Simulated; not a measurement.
# I4O10, a composed functional: a self-consistent calculation at fixed positions

Program: an electronic-structure code (development build), plane waves with its own PAW datasets. The cell is a known structure type with other elements put in, then strained and with its atoms displaced. It was generated, and needn't be a real material.

## Input

Lengths are in Å, energies in eV and positions fractional. Keys for the starting density, mixing and convergence are left out.

```yaml
crystal:
  lattice:
    - [-0.037529, 4.924223, 3.01441]
    - [0.090889, -5.09379, 3.275765]
    - [10.007239, -0.044299, -3.062417]
  atoms:
    - { symbol: I, position: [0.342861, 0.987248, 0.357243] }
    - { symbol: I, position: [0.652687, 0.995508, 0.655727] }
    - { symbol: I, position: [0.748862, 0.923236, 0.144569] }
    - { symbol: I, position: [0.764673, 0.615086, 0.860516] }
    - { symbol: O, position: [0.511361, 0.335949, 0.387487] }
    - { symbol: O, position: [0.94369, 0.11317, 0.611022] }
    - { symbol: O, position: [0.879193, 0.206047, 0.109333] }
    - { symbol: O, position: [0.095658, 0.766535, 0.884697] }
    - { symbol: O, position: [0.45405, 0.806286, 0.220674] }
    - { symbol: O, position: [0.597421, 0.214811, 0.769637] }
    - { symbol: O, position: [0.968275, 0.836319, 0.274093] }
    - { symbol: O, position: [0.573964, 0.702587, 0.723413] }
    - { symbol: O, position: [0.342801, 0.860289, 0.495883] }
    - { symbol: O, position: [0.600385, 0.611859, 0.993071] }
kpoints:
  mp_grid: { grid: [4, 4, 2], shift: [0.5, 0.0, 0.5] }
magnetization:
  spin_polarized: false
scf:
  occupations: { method: fermi_dirac, width: 0.1166 }
  lower_state_search: "off"
hamiltonian:
  pseudopotentials: { kind: paw }
  xc:
    exchange: { pbe: { weight: 1.0, kappa: 0.687, mu: 0.1323 } }
    correlation: pbe
basis:
  ecutwfc: 420
```

## Result

- Free energy: -35287.1115 eV per cell, -2520.5080 eV per atom (its zero depends on the PAW datasets)
- Energy extrapolated to zero smearing: -35287.0898 eV per cell
- Valence electrons: 128
- k-points at the start of the run: 16
- Spin: not polarised

Electrons near each atom are the smooth valence density's integral over a sphere (radii in Å: I 1.40, O 0.95). The spheres may overlap, only waves up to 11 Å⁻¹ are summed, and the values aren't ionic charges.

| Atom | Electrons |
|---|---|
| I 1 | 16.18 |
| I 2 | 16.44 |
| I 3 | 16.27 |
| I 4 | 16.40 |
| O 5 | 5.57 |
| O 6 | 5.77 |
| O 7 | 5.79 |
| O 8 | 5.78 |
| O 9 | 5.73 |
| O 10 | 5.73 |
| O 11 | 5.73 |
| O 12 | 5.78 |
| O 13 | 5.89 |
| O 14 | 5.81 |

Long-wave Fourier components of the smooth valence density, as its integral over the cell times exp(-iG·r), in electrons:

| h k l | d, Å | Re | Im |
|---|---|---|---|
| 0 0 1 | 10.030 | 1.01 | 0.66 |
| 0 1 0 | 5.298 | 35.9 | 26.1 |
| 0 1 -1 | 5.225 | -22.6 | 31.0 |
| 1 0 0 | 5.033 | -22.4 | 33.0 |
| 1 0 -1 | 5.033 | 33.5 | 25.4 |
| 0 0 2 | 5.015 | -20.0 | 0.88 |
| 1 -1 0 | 5.003 | -1.44 | 1.95 |
| 1 -1 -1 | 4.522 | 17.6 | 1.07 |
| 1 -1 1 | 4.433 | 17.9 | 3.22 |
| 0 1 1 | 4.283 | -19.6 | -4.27 |
| 0 1 -2 | 4.170 | -2.94 | 19.5 |
| 1 0 1 | 4.104 | -6.13 | 20.0 |
| 1 0 -2 | 4.104 | -19.4 | -6.74 |
| 1 -1 -2 | 3.587 | -56.2 | -2.88 |

This state isn't known to be the ground state.
